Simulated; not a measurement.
# Y2P2O8, LDA: a self-consistent calculation at fixed positions

Program: an electronic-structure code (development build), plane waves with its own PAW datasets. The cell is strained, with displaced atoms. It was generated, and needn't be a real material.

## Input

Lengths are in Å, energies in eV and positions fractional. Keys for the starting density, mixing and convergence are left out.

```yaml
crystal:
  lattice:
    - [-3.571648, 3.706432, 3.15137]
    - [3.522419, -3.59214, 2.969626]
    - [3.428264, 3.448756, -3.024341]
  atoms:
    - { symbol: "Y", position: [0.98522, 0.005915, 0.987704] }
    - { symbol: "Y", position: [0.780436, 0.264163, 0.528393] }
    - { symbol: P, position: [0.521528, 0.523713, 0.023239] }
    - { symbol: P, position: [0.273525, 0.756074, 0.475827] }
    - { symbol: O, position: [0.515857, 0.342284, 0.209524] }
    - { symbol: O, position: [0.047713, 0.379181, 0.32194] }
    - { symbol: O, position: [0.114052, 0.304707, 0.832556] }
    - { symbol: O, position: [0.048035, 0.72975, 0.676349] }
    - { symbol: O, position: [0.265944, 0.946073, 0.314442] }
    - { symbol: O, position: [0.684984, 0.490758, 0.843788] }
    - { symbol: O, position: [0.618021, 0.941268, 0.692529] }
    - { symbol: O, position: [0.70302, 0.863636, 0.186893] }
kpoints:
  mp_grid: { grid: [4, 4, 4], shift: [0.0, 0.5, 0.5] }
magnetization:
  spin_polarized: false
scf:
  occupations: { method: fermi_dirac }
  lower_state_search: "off"
hamiltonian:
  pseudopotentials: { kind: paw }
  xc: lda
basis:
  ecutwfc: 420
```

## Result

- Free energy: -13396.4771 eV per cell, -1116.3731 eV per atom (its zero depends on the PAW datasets)
- Energy extrapolated to zero smearing: -13396.4771 eV per cell
- Valence electrons: 80
- k-points at the start of the run: 32
- Spin: not polarised

Electrons near each atom are the smooth valence density's integral over a sphere (radii in Å: Y 1.40, P 1.39, O 0.95). The spheres may overlap, only waves up to 11 Å⁻¹ are summed, and the values aren't ionic charges.

| Atom | Electrons |
|---|---|
| Y 1 | 9.17 |
| Y 2 | 9.20 |
| P 3 | 7.28 |
| P 4 | 6.52 |
| O 5 | 5.69 |
| O 6 | 5.73 |
| O 7 | 5.68 |
| O 8 | 5.63 |
| O 9 | 5.72 |
| O 10 | 5.78 |
| O 11 | 5.76 |
| O 12 | 5.87 |

Long-wave Fourier components of the smooth valence density, as its integral over the cell times exp(-iG·r), in electrons:

| h k l | d, Å | Re | Im |
|---|---|---|---|
| 1 -1 0 | 5.084 | -0.40 | 1.57 |
| 0 0 1 | 4.884 | 0.44 | 0.20 |
| 1 0 0 | 4.732 | 6.62 | 7.94 |
| 1 0 -1 | 4.625 | 5.39 | -4.64 |
| 0 1 -1 | 4.567 | 2.69 | 2.92 |
| 0 1 0 | 4.557 | 2.99 | -4.99 |
| 1 -1 1 | 3.574 | 22.3 | -1.56 |
| 1 -1 -1 | 3.473 | 23.7 | 2.58 |
| 1 1 -1 | 3.059 | 1.88 | 0.18 |
| 2 -1 0 | 2.905 | -5.10 | 7.13 |
| 2 -1 -1 | 2.852 | -4.40 | -3.01 |
| 1 0 1 | 2.813 | -4.54 | 6.21 |
| 1 -2 1 | 2.812 | -4.46 | -1.77 |
| 1 -2 0 | 2.784 | -3.69 | 4.85 |

This state isn't known to be the ground state.
